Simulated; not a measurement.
# ZnLiO6Sr2, r2SCAN: a self-consistent calculation at fixed positions

Program: an electronic-structure code (development build), plane waves with its own PAW datasets. The cell is a known structure type with other elements put in, at an estimated volume. It was generated, and needn't be a real material.

## Input

Lengths are in Å, energies in eV and positions fractional. Keys for the starting density, mixing and convergence are left out.

```yaml
crystal:
  lattice:
    - [0.0, 3.994707, 3.994707]
    - [3.994707, 0.0, 3.994707]
    - [3.994707, 3.994707, 0.0]
  atoms:
    - { symbol: Zn, position: [0.5, 0.5, 0.5] }
    - { symbol: Li, position: [0.0, 0.0, 0.0] }
    - { symbol: O, position: [0.725, 0.275, 0.275] }
    - { symbol: O, position: [0.275, 0.725, 0.275] }
    - { symbol: O, position: [0.275, 0.725, 0.725] }
    - { symbol: O, position: [0.725, 0.275, 0.725] }
    - { symbol: O, position: [0.275, 0.275, 0.725] }
    - { symbol: O, position: [0.725, 0.725, 0.275] }
    - { symbol: Sr, position: [0.25, 0.25, 0.25] }
    - { symbol: Sr, position: [0.75, 0.75, 0.75] }
kpoints:
  mp_grid: { grid: [4, 4, 4], shift: [0.0, 0.0, 0.0] }
magnetization:
  spin_polarized: false
scf:
  occupations: { method: fermi_dirac }
  lower_state_search: "off"
hamiltonian:
  pseudopotentials: { kind: paw }
  xc: r2scan
basis:
  ecutwfc: 500
```

## Result

- Free energy: -14050.6174 eV per cell, -1405.0617 eV per atom (its zero depends on the PAW datasets)
- Energy extrapolated to zero smearing: -14050.4846 eV per cell
- Valence electrons: 71
- k-points at the start of the run: 8
- Spin: not polarised

Electrons near each atom are the smooth valence density's integral over a sphere (radii in Å: Zn 1.40, Li 1.40, O 0.95, Sr 1.40). The spheres may overlap, only waves up to 11 Å⁻¹ are summed, and the values aren't ionic charges.

| Atom | Electrons |
|---|---|
| Zn 1 | 14.06 |
| Li 2 | 2.84 |
| O 3 | 5.57 |
| O 4 | 5.57 |
| O 5 | 5.57 |
| O 6 | 5.57 |
| O 7 | 5.57 |
| O 8 | 5.57 |
| Sr 9 | 7.97 |
| Sr 10 | 7.97 |

Long-wave Fourier components of the smooth valence density, as its integral over the cell times exp(-iG·r), in electrons:

| h k l | d, Å | Re | Im |
|---|---|---|---|
| 0 1 0 | 4.613 | -12.6 | 0.00 |
| 1 0 0 | 4.613 | -12.6 | 0.00 |
| 1 1 1 | 4.613 | -12.6 | 0.00 |
| 0 0 1 | 4.613 | -12.6 | 0.00 |
| 0 1 1 | 3.995 | 9.98 | 0.00 |
| 1 0 1 | 3.995 | 9.98 | 0.00 |
| 1 1 0 | 3.995 | 9.98 | 0.00 |
| 1 1 2 | 2.825 | 10.5 | 0.00 |
| 1 2 1 | 2.825 | 10.5 | 0.00 |
| 1 -1 0 | 2.825 | 10.5 | 0.00 |
| 2 1 1 | 2.825 | 10.5 | 0.00 |
| 0 1 -1 | 2.825 | 10.5 | 0.00 |
| 1 0 -1 | 2.825 | 10.5 | 0.00 |
| 0 1 2 | 2.409 | -4.47 | 0.00 |

This state isn't known to be the ground state.
